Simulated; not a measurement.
# Nb2, PBE: a self-consistent calculation at fixed positions

Program: an electronic-structure code (development build), plane waves with its own PAW datasets. The cell is a known structure type with other elements put in, at an estimated volume. It was generated, and needn't be a real material.

## Input

Lengths are in Å, energies in eV and positions fractional. Keys for the starting density, mixing and convergence are left out.

```yaml
crystal:
  lattice:
    - [1.548989, 2.682926, 0.0]
    - [-1.548989, 2.682926, 0.0]
    - [0.0, 0.0, 4.863898]
  atoms:
    - { symbol: Nb, position: [0.33333, 0.33334, 0.25] }
    - { symbol: Nb, position: [0.66666, 0.66667, 0.75] }
kpoints:
  mp_grid: { grid: [7, 7, 4], shift: [0.0, 0.0, 0.5] }
magnetization:
  spin_polarized: false
scf:
  occupations: { method: fermi_dirac }
  lower_state_search: "off"
hamiltonian:
  pseudopotentials: { kind: paw }
  xc: pbe
basis:
  ecutwfc: 420
```

## Result

- Free energy: -9103.7714 eV per cell, -4551.8857 eV per atom (its zero depends on the PAW datasets)
- Energy extrapolated to zero smearing: -9103.7192 eV per cell
- Valence electrons: 26
- k-points at the start of the run: 16
- Spin: not polarised

Electrons near each atom are the smooth valence density's integral over a sphere (radii in Å: Nb 1.40). The spheres may overlap, only waves up to 11 Å⁻¹ are summed, and the values aren't ionic charges.

| Atom | Electrons |
|---|---|
| Nb 1 | 11.26 |
| Nb 2 | 11.26 |

Long-wave Fourier components of the smooth valence density, as its integral over the cell times exp(-iG·r), in electrons:

| h k l | d, Å | Re | Im |
|---|---|---|---|
| 1 0 0 | 2.683 | -5.93 | 0.00 |
| 1 1 0 | 2.683 | -5.93 | 0.00 |
| 0 1 0 | 2.683 | -5.93 | 0.00 |
| 0 0 2 | 2.432 | -10.2 | 0.00 |
| 1 0 1 | 2.349 | -8.40 | 0.00 |
| 1 0 -1 | 2.349 | 8.40 | 0.00 |
| 1 1 1 | 2.349 | 8.40 | 0.00 |
| 1 1 -1 | 2.349 | -8.40 | 0.00 |
| 0 1 1 | 2.349 | -8.40 | 0.00 |
| 0 1 -1 | 2.349 | 8.40 | 0.00 |
| 0 1 2 | 1.802 | 3.05 | 0.00 |
| 0 1 -2 | 1.802 | 3.05 | 0.00 |
| 1 0 2 | 1.802 | 3.05 | 0.00 |
| 1 0 -2 | 1.802 | 3.05 | 0.00 |

This state isn't known to be the ground state.
